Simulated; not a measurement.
# Ba2CuBrO2, r2SCAN: a self-consistent calculation at fixed positions

Program: an electronic-structure code (development build), plane waves with its own PAW datasets. The cell is strained, with displaced atoms. It was generated, and needn't be a real material.

## Input

Lengths are in Å, energies in eV and positions fractional. Keys for the starting density, mixing and convergence are left out.

```yaml
crystal:
  lattice:
    - [4.368752, -0.060791, 0.040389]
    - [-2.237023, 3.863498, -0.035853]
    - [-2.109413, 1.266684, 9.706563]
  atoms:
    - { symbol: Ba, position: [0.711326, 0.22211, 0.215421] }
    - { symbol: Ba, position: [0.293992, 0.781439, 0.748337] }
    - { symbol: Cu, position: [0.485786, 0.492289, 0.519449] }
    - { symbol: Br, position: [0.005584, 0.994961, 0.00085] }
    - { symbol: O, position: [0.469516, 0.597355, 0.320727] }
    - { symbol: O, position: [0.549872, 0.41825, 0.697173] }
kpoints:
  mp_grid: { grid: [5, 5, 2], shift: [0.5, 0.5, 0.0] }
magnetization:
  spin_polarized: true
scf:
  occupations: { method: methfessel_paxton, width: 0.238 }
hamiltonian:
  pseudopotentials: { kind: paw }
  xc: r2scan
basis:
  ecutwfc: 500
```

## Result

- Free energy: -22497.8284 eV per cell, -3749.6381 eV per atom (its zero depends on the PAW datasets)
- Energy extrapolated to zero smearing: -22497.8284 eV per cell
- Valence electrons: 58
- k-points at the start of the run: 26
- Spin: collinear, with every site's spin moment under 0.01 μB

Electrons near each atom are the smooth valence density's integral over a sphere (radii in Å: Ba 1.40, Cu 1.40, Br 1.40, O 0.95). The spheres may overlap, only waves up to 11 Å⁻¹ are summed, and the values aren't ionic charges.

| Atom | Electrons |
|---|---|
| Ba 1 | 7.35 |
| Ba 2 | 7.39 |
| Cu 3 | 19.10 |
| Br 4 | 6.16 |
| O 5 | 5.60 |
| O 6 | 5.74 |

Long-wave Fourier components of the smooth valence density, as its integral over the cell times exp(-iG·r), in electrons:

| h k l | d, Å | Re | Im |
|---|---|---|---|
| 0 0 1 | 9.730 | -14.5 | 2.65 |
| 0 0 2 | 4.865 | 1.56 | -5.99 |
| 0 1 0 | 3.803 | -18.8 | -0.20 |
| 1 -1 -1 | 3.797 | -21.6 | -3.23 |
| 1 -1 0 | 3.732 | 17.3 | 0.33 |
| 1 0 0 | 3.725 | -24.1 | -0.92 |
| 0 1 1 | 3.699 | 19.0 | -2.89 |
| 1 0 -1 | 3.622 | 16.2 | 4.36 |
| 0 1 -1 | 3.404 | 25.3 | 1.66 |
| 1 -1 -2 | 3.370 | 26.4 | 2.21 |
| 1 0 1 | 3.352 | 27.7 | -0.05 |
| 0 0 3 | 3.244 | -4.31 | 3.00 |
| 1 -1 1 | 3.239 | -9.01 | 0.55 |
| 0 1 2 | 3.192 | -12.1 | 1.98 |

This state isn't known to be the ground state.
